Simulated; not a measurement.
# Mn2In4S8, LDA: a self-consistent calculation at fixed positions

Program: an electronic-structure code (development build), plane waves with its own PAW datasets. The cell is strained, with displaced atoms. It was generated, and needn't be a real material.

## Input

Lengths are in Å, energies in eV and positions fractional. Keys for the starting density, mixing and convergence are left out.

```yaml
crystal:
  lattice:
    - [0.028288, 5.47954, 5.414372]
    - [5.533402, -0.004662, 5.447321]
    - [5.510425, 5.489512, 0.018316]
  atoms:
    - { symbol: Mn, position: [0.999156, 0.947367, 0.003085] }
    - { symbol: Mn, position: [0.292766, 0.243543, 0.233405] }
    - { symbol: In, position: [0.668718, 0.572953, 0.606141] }
    - { symbol: In, position: [0.0809, 0.651481, 0.624709] }
    - { symbol: In, position: [0.650966, 0.616221, 0.101097] }
    - { symbol: In, position: [0.628484, 0.092808, 0.699802] }
    - { symbol: S, position: [0.37369, 0.397277, 0.352168] }
    - { symbol: S, position: [0.326669, 0.909311, 0.887669] }
    - { symbol: S, position: [0.374269, 0.377746, 0.834387] }
    - { symbol: S, position: [0.880646, 0.430006, 0.85725] }
    - { symbol: S, position: [0.870914, 0.369346, 0.354563] }
    - { symbol: S, position: [0.871737, 0.854847, 0.861871] }
    - { symbol: S, position: [0.400938, 0.837515, 0.341495] }
    - { symbol: S, position: [0.871607, 0.821792, 0.449356] }
kpoints:
  mp_grid: { grid: [3, 3, 3], shift: [0.0, 0.5, 0.5] }
magnetization:
  spin_polarized: false
scf:
  occupations: { method: fermi_dirac }
  lower_state_search: "off"
hamiltonian:
  pseudopotentials: { kind: paw }
  xc: lda
basis:
  ecutwfc: 420
```

## Result

- Free energy: -36464.9652 eV per cell, -2604.6404 eV per atom (its zero depends on the PAW datasets)
- Energy extrapolated to zero smearing: -36464.5981 eV per cell
- Valence electrons: 130
- k-points at the start of the run: 14
- Spin: not polarised

Electrons near each atom are the smooth valence density's integral over a sphere (radii in Å: Mn 1.40, In 1.40, S 1.32). The spheres may overlap, only waves up to 11 Å⁻¹ are summed, and the values aren't ionic charges.

| Atom | Electrons |
|---|---|
| Mn 1 | 14.31 |
| Mn 2 | 14.10 |
| In 3 | 11.42 |
| In 4 | 11.94 |
| In 5 | 11.60 |
| In 6 | 11.61 |
| S 7 | 5.20 |
| S 8 | 5.27 |
| S 9 | 5.26 |
| S 10 | 5.44 |
| S 11 | 5.22 |
| S 12 | 5.61 |
| S 13 | 5.18 |
| S 14 | 5.51 |

Long-wave Fourier components of the smooth valence density, as its integral over the cell times exp(-iG·r), in electrons:

| h k l | d, Å | Re | Im |
|---|---|---|---|
| 0 1 0 | 6.342 | -5.56 | 9.30 |
| 1 1 1 | 6.334 | -7.51 | -0.35 |
| 0 0 1 | 6.306 | 2.96 | 6.43 |
| 1 0 0 | 6.291 | 0.65 | 8.04 |
| 0 1 1 | 5.508 | 4.00 | 3.14 |
| 1 0 1 | 5.487 | -10.1 | 3.59 |
| 1 1 0 | 5.421 | -6.37 | 7.03 |
| 1 1 2 | 3.889 | 21.6 | -5.67 |
| 1 -1 0 | 3.885 | 22.4 | -18.8 |
| 1 2 1 | 3.882 | 23.2 | 4.13 |
| 0 1 -1 | 3.862 | 25.8 | -2.98 |
| 2 1 1 | 3.851 | 22.3 | -10.3 |
| 1 0 -1 | 3.846 | 22.3 | -7.71 |
| 1 2 2 | 3.324 | 18.3 | -10.3 |

This state isn't known to be the ground state.
